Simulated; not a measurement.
# Cd2P4, a composed functional: a self-consistent calculation at fixed positions

Program: an electronic-structure code (development build), plane waves with its own PAW datasets. The cell is a known structure type with other elements put in, then strained and with its atoms displaced. It was generated, and needn't be a real material.

## Input

Lengths are in Å, energies in eV and positions fractional. Keys for the starting density, mixing and convergence are left out.

```yaml
crystal:
  lattice:
    - [3.521145, 3.028688, 0.052541]
    - [3.523009, -3.030801, 0.087819]
    - [-3.182083, 0.0317, -5.616053]
  atoms:
    - { symbol: Cd, position: [0.00205, 0.989169, 0.994572] }
    - { symbol: Cd, position: [0.48992, 0.502491, 0.503178] }
    - { symbol: P, position: [0.307187, 0.576972, 0.826028] }
    - { symbol: P, position: [0.926764, 0.206943, 0.670113] }
    - { symbol: P, position: [0.688484, 0.422761, 0.164657] }
    - { symbol: P, position: [0.070233, 0.837425, 0.333944] }
kpoints:
  mp_grid: { grid: [4, 4, 3], shift: [0.5, 0.5, 0.5] }
magnetization:
  spin_polarized: false
scf:
  occupations: { method: fermi_dirac }
  lower_state_search: "off"
hamiltonian:
  pseudopotentials: { kind: paw }
  xc: { exchange: b88, correlation: pbe }
basis:
  ecutwfc: 420
```

## Result

- Free energy: -19579.8164 eV per cell, -3263.3027 eV per atom (its zero depends on the PAW datasets)
- Energy extrapolated to zero smearing: -19579.7811 eV per cell
- Valence electrons: 60
- k-points at the start of the run: 24
- Spin: not polarised

Electrons near each atom are the smooth valence density's integral over a sphere (radii in Å: Cd 1.40, P 1.39). The spheres may overlap, only waves up to 11 Å⁻¹ are summed, and the values aren't ionic charges.

| Atom | Electrons |
|---|---|
| Cd 1 | 19.06 |
| Cd 2 | 19.02 |
| P 3 | 4.64 |
| P 4 | 4.58 |
| P 5 | 4.43 |
| P 6 | 4.50 |

Long-wave Fourier components of the smooth valence density, as its integral over the cell times exp(-iG·r), in electrons:

| h k l | d, Å | Re | Im |
|---|---|---|---|
| 0 0 1 | 5.551 | -0.06 | 1.09 |
| 1 0 0 | 4.296 | 3.25 | -1.22 |
| 0 1 0 | 4.274 | -2.97 | 1.02 |
| 0 1 -1 | 4.218 | 26.1 | 1.36 |
| 1 0 -1 | 4.189 | 25.7 | 0.66 |
| 1 1 -1 | 3.520 | 0.06 | -0.24 |
| 1 1 0 | 3.030 | 32.6 | 1.08 |
| 1 -1 0 | 3.030 | 26.3 | -0.05 |
| 1 0 1 | 2.932 | 25.9 | 0.95 |
| 1 1 -2 | 2.919 | 27.3 | 0.89 |
| 0 1 1 | 2.909 | 25.6 | 0.47 |
| 0 1 -2 | 2.857 | 4.50 | -0.68 |
| 1 0 -2 | 2.832 | -4.37 | -2.37 |
| 0 0 2 | 2.776 | 22.3 | 0.30 |

This state isn't known to be the ground state.
